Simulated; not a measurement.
# CsAs, r2SCAN: a self-consistent calculation at fixed positions

Program: an electronic-structure code (development build), plane waves with its own PAW datasets. The cell is a known structure type with other elements put in, at an estimated volume. It was generated, and needn't be a real material.

## Input

Lengths are in Å, energies in eV and positions fractional. Keys for the starting density, mixing and convergence are left out.

```yaml
crystal:
  lattice:
    - [0.0, 3.318427, 3.318427]
    - [3.318427, 0.0, 3.318427]
    - [3.318427, 3.318427, 0.0]
  atoms:
    - { symbol: Cs, position: [0.0, 0.0, 0.0] }
    - { symbol: As, position: [0.5, 0.5, 0.5] }
kpoints:
  mp_grid: { grid: [5, 5, 5], shift: [0.0, 0.0, 0.0] }
magnetization:
  spin_polarized: false
scf:
  occupations: { method: fermi_dirac }
  lower_state_search: "off"
hamiltonian:
  pseudopotentials: { kind: paw }
  xc: r2scan
basis:
  ecutwfc: 500
```

## Result

- Free energy: -10549.1610 eV per cell, -5274.5805 eV per atom (its zero depends on the PAW datasets)
- Energy extrapolated to zero smearing: -10549.0814 eV per cell
- Valence electrons: 24
- k-points at the start of the run: 10
- Spin: not polarised

Electrons near each atom are the smooth valence density's integral over a sphere (radii in Å: Cs 1.40, As 1.40). The spheres may overlap, only waves up to 11 Å⁻¹ are summed, and the values aren't ionic charges.

| Atom | Electrons |
|---|---|
| Cs 1 | 6.70 |
| As 2 | 13.80 |

Long-wave Fourier components of the smooth valence density, as its integral over the cell times exp(-iG·r), in electrons:

| h k l | d, Å | Re | Im |
|---|---|---|---|
| 0 1 0 | 3.832 | -7.14 | 0.00 |
| 1 0 0 | 3.832 | -7.14 | 0.00 |
| 1 1 1 | 3.832 | -7.14 | 0.00 |
| 0 0 1 | 3.832 | -7.14 | 0.00 |
| 0 1 1 | 3.318 | 14.3 | 0.00 |
| 1 0 1 | 3.318 | 14.3 | 0.00 |
| 1 1 0 | 3.318 | 14.3 | 0.00 |
| 1 1 2 | 2.346 | 9.72 | 0.00 |
| 1 2 1 | 2.346 | 9.72 | 0.00 |
| 1 -1 0 | 2.346 | 9.72 | 0.00 |
| 2 1 1 | 2.346 | 9.72 | 0.00 |
| 0 1 -1 | 2.346 | 9.72 | 0.00 |
| 1 0 -1 | 2.346 | 9.72 | 0.00 |
| 1 1 -1 | 2.001 | -6.51 | 0.00 |

This state isn't known to be the ground state.
